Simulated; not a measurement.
# CaSi4, r2SCAN: a self-consistent calculation at fixed positions

Program: an electronic-structure code (development build), plane waves with its own PAW datasets. The cell is a known structure type with other elements put in, then strained and with its atoms displaced. It was generated, and needn't be a real material.

## Input

Lengths are in Å, energies in eV and positions fractional. Keys for the starting density, mixing and convergence are left out.

```yaml
crystal:
  lattice:
    - [2.074903, 3.615461, 0.012266]
    - [-2.142034, 3.654219, 0.035412]
    - [-0.040044, 0.047622, 7.138429]
  atoms:
    - { symbol: Ca, position: [0.995796, 0.981139, 0.008132] }
    - { symbol: Si, position: [0.343777, 0.322042, 0.635959] }
    - { symbol: Si, position: [0.691882, 0.665729, 0.351129] }
    - { symbol: Si, position: [0.393484, 0.288461, 0.248445] }
    - { symbol: Si, position: [0.649843, 0.692746, 0.736093] }
kpoints:
  mp_grid: { grid: [5, 5, 3], shift: [0.5, 0.0, 0.5] }
magnetization:
  spin_polarized: false
scf:
  occupations: { method: fermi_dirac }
  lower_state_search: "off"
hamiltonian:
  pseudopotentials: { kind: paw }
  xc: r2scan
basis:
  ecutwfc: 500
```

## Result

- Free energy: -4377.2844 eV per cell, -875.4569 eV per atom (its zero depends on the PAW datasets)
- Energy extrapolated to zero smearing: -4377.2576 eV per cell
- Valence electrons: 26
- k-points at the start of the run: 38
- Spin: not polarised

Electrons near each atom are the smooth valence density's integral over a sphere (radii in Å: Ca 1.40, Si 1.40). The spheres may overlap, only waves up to 11 Å⁻¹ are summed, and the values aren't ionic charges.

| Atom | Electrons |
|---|---|
| Ca 1 | 8.45 |
| Si 2 | 3.14 |
| Si 3 | 3.15 |
| Si 4 | 3.33 |
| Si 5 | 3.28 |

Long-wave Fourier components of the smooth valence density, as its integral over the cell times exp(-iG·r), in electrons:

| h k l | d, Å | Re | Im |
|---|---|---|---|
| 0 0 1 | 7.138 | 4.46 | -0.63 |
| 0 1 0 | 3.676 | 3.85 | 0.64 |
| 1 1 0 | 3.634 | 2.89 | 1.22 |
| 1 0 0 | 3.618 | 2.62 | 0.66 |
| 0 0 2 | 3.569 | 2.48 | -1.04 |
| 0 1 1 | 3.290 | 5.97 | 0.32 |
| 1 1 1 | 3.256 | 7.56 | 0.53 |
| 0 1 -1 | 3.247 | 7.41 | 1.03 |
| 1 0 -1 | 3.231 | 6.75 | 0.26 |
| 1 0 1 | 3.224 | 6.50 | -0.15 |
| 1 1 -1 | 3.221 | 6.03 | 1.17 |
| 0 1 2 | 2.582 | 4.35 | 0.03 |
| 1 1 2 | 2.563 | 6.41 | 0.20 |
| 1 0 -2 | 2.545 | 6.50 | 0.21 |

This state isn't known to be the ground state.
